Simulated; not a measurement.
# Si2S2Hf2, PBE: a self-consistent calculation at fixed positions

Program: an electronic-structure code (development build), plane waves with its own PAW datasets. The cell is a known structure type with other elements put in, then strained and with its atoms displaced. It was generated, and needn't be a real material.

## Input

Lengths are in Å, energies in eV and positions fractional. Keys for the starting density, mixing and convergence are left out.

```yaml
crystal:
  lattice:
    - [3.678153, -0.000756, 0.013438]
    - [-0.000756, 3.694751, 0.005429]
    - [0.030548, 0.012341, 8.379452]
  atoms:
    - { symbol: Si, position: [0.014138, 0.906545, 0.012103] }
    - { symbol: Si, position: [0.446047, 0.383075, 0.988796] }
    - { symbol: S, position: [0.96699, 0.555828, 0.614431] }
    - { symbol: S, position: [0.481958, 0.892847, 0.391125] }
    - { symbol: Hf, position: [0.106045, 0.446082, 0.294095] }
    - { symbol: Hf, position: [0.549274, 0.953508, 0.74387] }
kpoints:
  mp_grid: { grid: [5, 5, 2], shift: [0.0, 0.5, 0.0] }
magnetization:
  spin_polarized: false
scf:
  occupations: { method: fermi_dirac }
  lower_state_search: "off"
hamiltonian:
  pseudopotentials: { kind: paw }
  xc: pbe
basis:
  ecutwfc: 420
```

## Result

- Free energy: -34522.6394 eV per cell, -5753.7732 eV per atom (its zero depends on the PAW datasets)
- Energy extrapolated to zero smearing: -34522.6182 eV per cell
- Valence electrons: 72
- k-points at the start of the run: 26
- Spin: not polarised

Electrons near each atom are the smooth valence density's integral over a sphere (radii in Å: Si 1.40, S 1.32, Hf 1.40). The spheres may overlap, only waves up to 11 Å⁻¹ are summed, and the values aren't ionic charges.

| Atom | Electrons |
|---|---|
| Si 1 | 3.40 |
| Si 2 | 3.46 |
| S 3 | 5.46 |
| S 4 | 5.53 |
| Hf 5 | 23.96 |
| Hf 6 | 23.95 |

Long-wave Fourier components of the smooth valence density, as the integral over the cell of the density times exp(-iG·r), in electrons:

| h k l | d, Å | Re | Im |
|---|---|---|---|
| 0 0 1 | 8.379 | -8.99 | 1.04 |
| 0 0 2 | 4.190 | -32.7 | 9.23 |
| 0 1 0 | 3.695 | -0.12 | 2.40 |
| 1 0 0 | 3.678 | -3.25 | -6.55 |
| 0 1 1 | 3.384 | -6.04 | 29.9 |
| 0 1 -1 | 3.377 | 15.3 | -32.1 |
| 1 0 1 | 3.377 | -20.6 | -25.9 |
| 1 0 -1 | 3.359 | 14.3 | 30.0 |
| 0 0 3 | 2.793 | 17.9 | -5.32 |
| 0 1 2 | 2.775 | 0.47 | -5.41 |
| 1 0 2 | 2.774 | 11.1 | 6.52 |
| 0 1 -2 | 2.767 | -5.10 | 5.76 |
| 1 0 -2 | 2.754 | -2.00 | 0.01 |
| 1 -1 0 | 2.607 | -23.5 | 21.4 |

This state isn't known to be the ground state.
